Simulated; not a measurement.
# Au2, r2SCAN: a self-consistent calculation at fixed positions

Program: an electronic-structure code (development build), plane waves with its own PAW datasets. The system is an isolated atom, molecule or cluster in a periodic box.

## Input

Lengths are in Å, energies in eV and positions fractional. Keys for the starting density, mixing and convergence are left out.

```yaml
crystal:
  lattice:
    - [11.949628, 0.0, 0.0]
    - [0.0, 11.669404, 0.0]
    - [0.0, 0.0, 10.531123]
  atoms:
    - { symbol: Au, position: [0.692858, 0.643413, 0.270222] }
    - { symbol: Au, position: [0.765802, 0.386071, 0.299568] }
kpoints:
  mp_grid: { grid: [1, 1, 1], shift: [0.0, 0.0, 0.0] }
magnetization:
  spin_polarized: false
scf:
  occupations: { method: fermi_dirac }
  lower_state_search: "off"
hamiltonian:
  pseudopotentials: { kind: paw }
  xc: r2scan
basis:
  ecutwfc: 500
```

## Result

- Free energy: -26321.4695 eV per cell, -13160.7348 eV per atom (its zero depends on the PAW datasets)
- Energy extrapolated to zero smearing: -26321.4686 eV per cell
- Valence electrons: 38
- k-points at the start of the run: 1
- Spin: not polarised

Electrons near each atom are the smooth valence density's integral over a sphere (radii in Å: Au 1.40). The spheres may overlap, only waves up to 11 Å⁻¹ are summed, and the values aren't ionic charges.

| Atom | Electrons |
|---|---|
| Au 1 | 17.57 |
| Au 2 | 17.57 |

Long-wave Fourier components of the smooth valence density, as its integral over the cell times exp(-iG·r), in electrons:

| h k l | d, Å | Re | Im |
|---|---|---|---|
| 1 0 0 | 11.950 | -4.63 | 35.5 |
| 0 1 0 | 11.669 | -25.4 | 2.36 |
| 0 0 1 | 10.531 | -7.87 | -35.3 |
| 1 1 0 | 8.349 | 1.11 | -29.7 |
| 1 -1 0 | 8.349 | 4.02 | -17.8 |
| 1 0 1 | 7.901 | 33.3 | -2.98 |
| 1 0 -1 | 7.901 | -32.8 | -11.9 |
| 0 1 1 | 7.818 | 8.16 | 25.3 |
| 0 1 -1 | 7.818 | 2.77 | -21.8 |
| 1 1 1 | 6.542 | -29.6 | 5.45 |
| 1 1 -1 | 6.542 | 25.8 | 6.78 |
| 1 -1 1 | 6.542 | -14.7 | -0.05 |
| 1 -1 -1 | 6.542 | 18.1 | 8.58 |
| 2 0 0 | 5.975 | -28.9 | -7.67 |

This state isn't known to be the ground state.
